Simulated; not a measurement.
# Pd3LuB, r2SCAN +U with spin-orbit coupling: a self-consistent calculation at fixed positions

Program: an electronic-structure code (development build), plane waves with its own PAW datasets. The cell is strained, with displaced atoms. It was generated, and needn't be a real material.

## Input

Lengths are in Å, energies in eV and positions fractional. Keys for the starting density, mixing and convergence are left out.

```yaml
crystal:
  lattice:
    - [4.1482, -0.000303, -0.000307]
    - [-0.000303, 4.148502, -2.4e-05]
    - [-0.000307, -2.4e-05, 4.147915]
  atoms:
    - { symbol: Pd, position: [0.987944, 0.501872, 0.564903] }
    - { symbol: Pd, position: [0.528388, 0.998092, 0.443362] }
    - { symbol: Pd, position: [0.512931, 0.465287, 0.032128] }
    - { symbol: Lu, position: [0.003225, 0.973724, 0.000713] }
    - { symbol: B, position: [0.520216, 0.514186, 0.51824] }
kpoints:
  mp_grid: { grid: [4, 4, 4], shift: [0.5, 0.5, 0.5] }
magnetization:
  noncollinear: true
  spin_orbit: true
scf:
  occupations: { method: cold, width: 0.1159 }
hamiltonian:
  pseudopotentials: { kind: paw_fr }
  xc: r2scan
  hubbard:
    projectors: all-electron-ortho-atomic
    sites: [{ species: Pd, l: d, u_eff: 6.53 }]
basis:
  ecutwfc: 500
```

## Result

- Free energy: -35807.2294 eV per cell, -7161.4459 eV per atom (its zero depends on the PAW datasets)
- Energy extrapolated to zero smearing: -35807.2295 eV per cell
- Valence electrons: 82
- k-points at the start of the run: 32
- Spin: spinor wavefunctions, with every site's spin moment under 0.01 μB

Electrons near each atom are the smooth valence density's integral over a sphere (radii in Å: Pd 1.40, Lu 1.40, B 1.15). The spheres may overlap, only waves up to 11 Å⁻¹ are summed, and the values aren't ionic charges.

| Atom | Electrons |
|---|---|
| Pd 1 | 17.86 |
| Pd 2 | 17.87 |
| Pd 3 | 17.88 |
| Lu 4 | 22.83 |
| B 5 | 3.33 |

Eigenvalues of the Hubbard occupation matrices (spin and orbital together):

- Pd 1 4d: 0.90 0.90 0.94 0.94 0.95 0.95 0.96 0.96 0.97 0.97
- Pd 2 4d: 0.91 0.91 0.94 0.94 0.95 0.95 0.96 0.96 0.97 0.97
- Pd 3 4d: 0.90 0.90 0.94 0.94 0.94 0.94 0.96 0.96 0.97 0.97

Long-wave Fourier components of the smooth valence density, as its integral over the cell times exp(-iG·r), in electrons:

| h k l | d, Å | Re | Im |
|---|---|---|---|
| 0 1 0 | 4.149 | 3.80 | 0.71 |
| 1 0 0 | 4.148 | 3.97 | 4.64 |
| 0 0 1 | 4.148 | 5.55 | -2.04 |
| 1 -1 0 | 2.933 | 6.03 | -5.38 |
| 1 0 -1 | 2.933 | 6.40 | -13.0 |
| 0 1 -1 | 2.933 | 7.14 | 6.54 |
| 0 1 1 | 2.933 | 6.10 | -6.66 |
| 1 1 0 | 2.933 | 6.44 | 4.92 |
| 1 0 1 | 2.933 | 7.48 | 8.33 |
| 1 -1 -1 | 2.395 | 39.4 | -4.03 |
| 1 1 -1 | 2.395 | 39.3 | 5.03 |
| 1 -1 1 | 2.395 | 40.2 | -8.60 |
| 1 1 1 | 2.395 | 41.4 | 0.33 |
| 0 2 0 | 2.074 | 35.6 | 7.43 |

This state isn't known to be the ground state.
